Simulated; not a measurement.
# Cs2Sm2Zn2Te6, PBE: a self-consistent calculation at fixed positions

Program: an electronic-structure code (development build), plane waves with its own PAW datasets. The cell is a slab in vacuum. It was generated, and needn't be a real material.

## Input

Lengths are in Å, energies in eV and positions fractional. Keys for the starting density, mixing and convergence are left out.

```yaml
crystal:
  lattice:
    - [11.268366, 0.0, 0.0]
    - [-0.279296, -4.446195, 0.0]
    - [0.0, 0.0, 19.299288]
  atoms:
    - { symbol: Cs, position: [0.746948, 0.957732, 0.144842] }
    - { symbol: Cs, position: [0.242626, 0.403849, 0.129598] }
    - { symbol: Sm, position: [0.96257, 0.484132, 0.353197] }
    - { symbol: Sm, position: [0.488228, 0.485302, 0.365555] }
    - { symbol: Zn, position: [0.731753, 0.000905, 0.36793] }
    - { symbol: Zn, position: [0.24911, 0.025623, 0.307602] }
    - { symbol: Te, position: [0.955352, 0.459557, 0.019697] }
    - { symbol: Te, position: [0.434082, 0.971139, 0.252794] }
    - { symbol: Te, position: [0.056943, 0.923868, 0.245573] }
    - { symbol: Te, position: [0.551249, 0.419345, 0.030469] }
    - { symbol: Te, position: [0.732651, 0.430109, 0.292267] }
    - { symbol: Te, position: [0.230687, 0.479301, 0.391006] }
kpoints:
  mp_grid: { grid: [2, 4, 1], shift: [0.5, 0.5, 0.0] }
magnetization:
  spin_polarized: false
scf:
  occupations: { method: fermi_dirac }
  lower_state_search: "off"
hamiltonian:
  pseudopotentials: { kind: paw }
  xc: pbe
basis:
  ecutwfc: 420
```

## Result

- Free energy: -76343.6298 eV per cell, -6361.9692 eV per atom (its zero depends on the PAW datasets)
- Energy extrapolated to zero smearing: -76342.5991 eV per cell
- Valence electrons: 170
- k-points at the start of the run: 4
- Spin: not polarised

Electrons near each atom are the smooth valence density's integral over a sphere (radii in Å: Cs 1.40, Sm 1.40, Zn 1.40, Te 1.40). The spheres may overlap, only waves up to 11 Å⁻¹ are summed, and the values aren't ionic charges.

| Atom | Electrons |
|---|---|
| Cs 1 | 6.70 |
| Cs 2 | 6.69 |
| Sm 3 | 13.71 |
| Sm 4 | 13.69 |
| Zn 5 | 11.20 |
| Zn 6 | 11.51 |
| Te 7 | 13.89 |
| Te 8 | 14.24 |
| Te 9 | 14.22 |
| Te 10 | 13.90 |
| Te 11 | 14.31 |
| Te 12 | 14.24 |

Long-wave Fourier components of the smooth valence density, as its integral over the cell times exp(-iG·r), in electrons:

| h k l | d, Å | Re | Im |
|---|---|---|---|
| 0 0 1 | 19.299 | -5.64 | -119 |
| 1 0 0 | 11.246 | -0.69 | -0.04 |
| 1 0 1 | 9.717 | -2.73 | 12.4 |
| 1 0 -1 | 9.717 | 6.92 | 9.67 |
| 0 0 2 | 9.650 | -29.4 | 45.3 |
| 1 0 2 | 7.323 | 3.70 | 8.23 |
| 1 0 -2 | 7.323 | -3.28 | 9.79 |
| 0 0 3 | 6.433 | 71.7 | -8.29 |
| 2 0 0 | 5.623 | 5.87 | -1.66 |
| 1 0 3 | 5.584 | 2.42 | 14.0 |
| 1 0 -3 | 5.584 | -3.70 | 7.15 |
| 2 0 1 | 5.399 | 22.3 | 4.90 |
| 2 0 -1 | 5.399 | 24.1 | -7.97 |
| 2 0 2 | 4.858 | 12.5 | -10.0 |

This state isn't known to be the ground state.
